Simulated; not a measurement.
# Bi2Hg2Br2S4, r2SCAN: a self-consistent calculation at fixed positions

Program: an electronic-structure code (development build), plane waves with its own PAW datasets. The cell is a known structure type with other elements put in, then strained and with its atoms displaced. It was generated, and needn't be a real material. It carries a charge of -2 e.

## Input

Lengths are in Å, energies in eV and positions fractional. Keys for the starting density, mixing and convergence are left out.

```yaml
crystal:
  lattice:
    - [0.043975, 4.129762, -0.024966]
    - [6.753507, -1.993761, -0.041305]
    - [0.266321, 0.06159, -10.007447]
  atoms:
    - { symbol: Bi, position: [0.290039, 0.606438, 0.327659] }
    - { symbol: Bi, position: [0.692904, 0.432422, 0.704917] }
    - { symbol: Hg, position: [0.009306, 0.017244, 0.477702] }
    - { symbol: Hg, position: [0.001683, 0.004145, 0.994843] }
    - { symbol: Br, position: [0.672264, 0.270381, 0.068021] }
    - { symbol: Br, position: [0.376559, 0.73137, 0.928367] }
    - { symbol: S, position: [0.891808, 0.842107, 0.233278] }
    - { symbol: S, position: [0.086418, 0.174862, 0.734371] }
    - { symbol: S, position: [0.309015, 0.6879, 0.550199] }
    - { symbol: S, position: [0.691444, 0.306858, 0.443944] }
kpoints:
  mp_grid: { grid: [5, 3, 2], shift: [0.5, 0.0, 0.0] }
magnetization:
  spin_polarized: false
scf:
  occupations: { method: fermi_dirac, width: 0.0492 }
  lower_state_search: "off"
hamiltonian:
  pseudopotentials: { kind: paw }
  xc: r2scan
total_charge: -2
basis:
  ecutwfc: 500
```

## Result

- Free energy: -61674.4208 eV per cell, -6167.4421 eV per atom (its zero depends on the PAW datasets)
- Energy extrapolated to zero smearing: -61674.4059 eV per cell
- Valence electrons: 110
- k-points at the start of the run: 16
- Spin: not polarised

Electrons near each atom are the smooth valence density's integral over a sphere (radii in Å: Bi 1.40, Hg 1.40, Br 1.40, S 1.32). The spheres may overlap, only waves up to 11 Å⁻¹ are summed, and the values aren't ionic charges.

| Atom | Electrons |
|---|---|
| Bi 1 | 12.88 |
| Bi 2 | 12.69 |
| Hg 3 | 18.60 |
| Hg 4 | 18.58 |
| Br 5 | 6.15 |
| Br 6 | 6.14 |
| S 7 | 5.35 |
| S 8 | 5.30 |
| S 9 | 5.46 |
| S 10 | 5.27 |

Long-wave Fourier components of the smooth valence density, as the integral over the cell of the density times exp(-iG·r), in electrons:

| h k l | d, Å | Re | Im |
|---|---|---|---|
| 0 0 1 | 10.005 | -9.05 | -1.07 |
| 0 1 0 | 6.771 | 14.1 | -0.10 |
| 0 1 1 | 5.699 | 21.6 | -4.34 |
| 0 1 -1 | 5.520 | -1.90 | 4.47 |
| 0 0 2 | 5.002 | 21.5 | 7.59 |
| 0 1 2 | 4.091 | 26.2 | 0.98 |
| 1 0 0 | 3.972 | 22.5 | -0.17 |
| 0 1 -2 | 3.959 | 43.7 | -4.52 |
| 1 -1 0 | 3.927 | 20.5 | 1.98 |
| 1 0 1 | 3.719 | -7.57 | 0.85 |
| 1 0 -1 | 3.665 | 8.14 | 6.40 |
| 1 -1 1 | 3.657 | 11.8 | -0.32 |
| 1 -1 -1 | 3.654 | -8.00 | -2.85 |
| 0 2 0 | 3.385 | 20.3 | -5.33 |

This state isn't known to be the ground state.
